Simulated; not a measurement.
# Pb4Mn2O10, PBE +U: a self-consistent calculation at fixed positions

Program: an electronic-structure code (development build), plane waves with its own PAW datasets. The cell is a known structure type with other elements put in, at an estimated volume. It was generated, and needn't be a real material.

## Input

Lengths are in Å, energies in eV and positions fractional. Keys for the starting density, mixing and convergence are left out.

```yaml
crystal:
  lattice:
    - [0.0, 5.499361, 0.0]
    - [6.303477, -2.749681, 0.0]
    - [-2.277278, 2.749681, -6.014265]
  atoms:
    - { symbol: Pb, position: [0.293, 0.3966, 0.8174] }
    - { symbol: Pb, position: [0.2862, 0.8966, 0.3174] }
    - { symbol: Pb, position: [0.60829, 0.03743, 0.81365] }
    - { symbol: Pb, position: [0.61549, 0.53743, 0.31365] }
    - { symbol: Mn, position: [0.9504, 0.7151, 0.8143], spin: 4.5 }
    - { symbol: Mn, position: [0.9504, 0.2151, 0.3143], spin: 4.5 }
    - { symbol: O, position: [0.6899, 0.5059, 0.9485] }
    - { symbol: O, position: [0.8675, 0.0059, 0.4485] }
    - { symbol: O, position: [0.2527, 0.9067, 0.6845] }
    - { symbol: O, position: [0.9695, 0.4067, 0.1845] }
    - { symbol: O, position: [0.0897, 0.4762, 0.554] }
    - { symbol: O, position: [0.8325, 0.9762, 0.054] }
    - { symbol: O, position: [0.5915, 0.2369, 0.4457] }
    - { symbol: O, position: [0.1997, 0.7369, 0.9457] }
    - { symbol: O, position: [0.2958, 0.2092, 0.184] }
    - { symbol: O, position: [0.7294, 0.7092, 0.684] }
kpoints:
  mp_grid: { grid: [4, 3, 3], shift: [0.5, 0.0, 0.5] }
magnetization:
  spin_polarized: true
scf:
  occupations: { method: fermi_dirac }
hamiltonian:
  pseudopotentials: { kind: paw }
  xc: pbe
  hubbard:
    sites: [{ species: Mn, l: d, u_eff: 3.21 }]
    projectors: all-electron-ortho-atomic
basis:
  ecutwfc: 420
```

## Result

- Free energy: -61085.3141 eV per cell, -3817.8321 eV per atom (its zero depends on the PAW datasets)
- Energy extrapolated to zero smearing: -61085.1952 eV per cell
- Valence electrons: 146
- k-points at the start of the run: 18
- Spin: collinear
- Total spin moment of the cell: about 3.6 μB

Electrons near each atom are the smooth valence density's integral over a sphere (radii in Å: Pb 1.40, Mn 1.40, O 0.95). The spheres may overlap, only waves up to 11 Å⁻¹ are summed, and the values aren't ionic charges. The spin moments are the program's own, from other spheres that don't overlap.

| Atom | Electrons | Spin moment, μB |
|---|---|---|
| Pb 1 | 11.84 | -0.04 |
| Pb 2 | 11.84 | -0.04 |
| Pb 3 | 11.92 | -0.04 |
| Pb 4 | 11.92 | -0.04 |
| Mn 5 | 16.14 | 2.33 |
| Mn 6 | 16.14 | 2.33 |
| O 7 | 5.59 | -0.15 |
| O 8 | 5.59 | -0.15 |
| O 9 | 5.63 | -0.18 |
| O 10 | 5.63 | -0.18 |
| O 11 | 5.58 | -0.21 |
| O 12 | 5.58 | -0.21 |
| O 13 | 5.63 | -0.17 |
| O 14 | 5.63 | -0.17 |
| O 15 | 5.67 | -0.11 |
| O 16 | 5.67 | -0.11 |

Long-wave Fourier components of the smooth valence density, as its integral over the cell times exp(-iG·r), in electrons:

| h k l | d, Å | Re | Im |
|---|---|---|---|
| 0 1 -1 | 5.238 | 20.3 | 11.0 |
| 1 0 0 | 4.869 | 11.7 | 5.34 |
| 1 -1 1 | 4.869 | 11.7 | -5.34 |
| 1 0 1 | 4.378 | 1.63 | -5.04 |
| 1 -1 0 | 4.378 | -1.63 | -5.04 |
| 0 1 1 | 3.618 | -27.4 | 4.68 |
| 1 0 -1 | 3.381 | -0.86 | 2.29 |
| 1 -1 2 | 3.381 | 0.86 | 2.29 |
| 1 1 0 | 3.338 | -1.06 | 2.26 |
| 1 -2 1 | 3.338 | 1.06 | 2.26 |
| 0 0 2 | 3.007 | -25.4 | 28.9 |
| 1 1 -1 | 2.948 | 26.5 | 29.9 |
| 1 -2 2 | 2.948 | 26.5 | -29.9 |
| 0 2 0 | 2.947 | 2.84 | 3.17 |

This state isn't known to be the ground state.
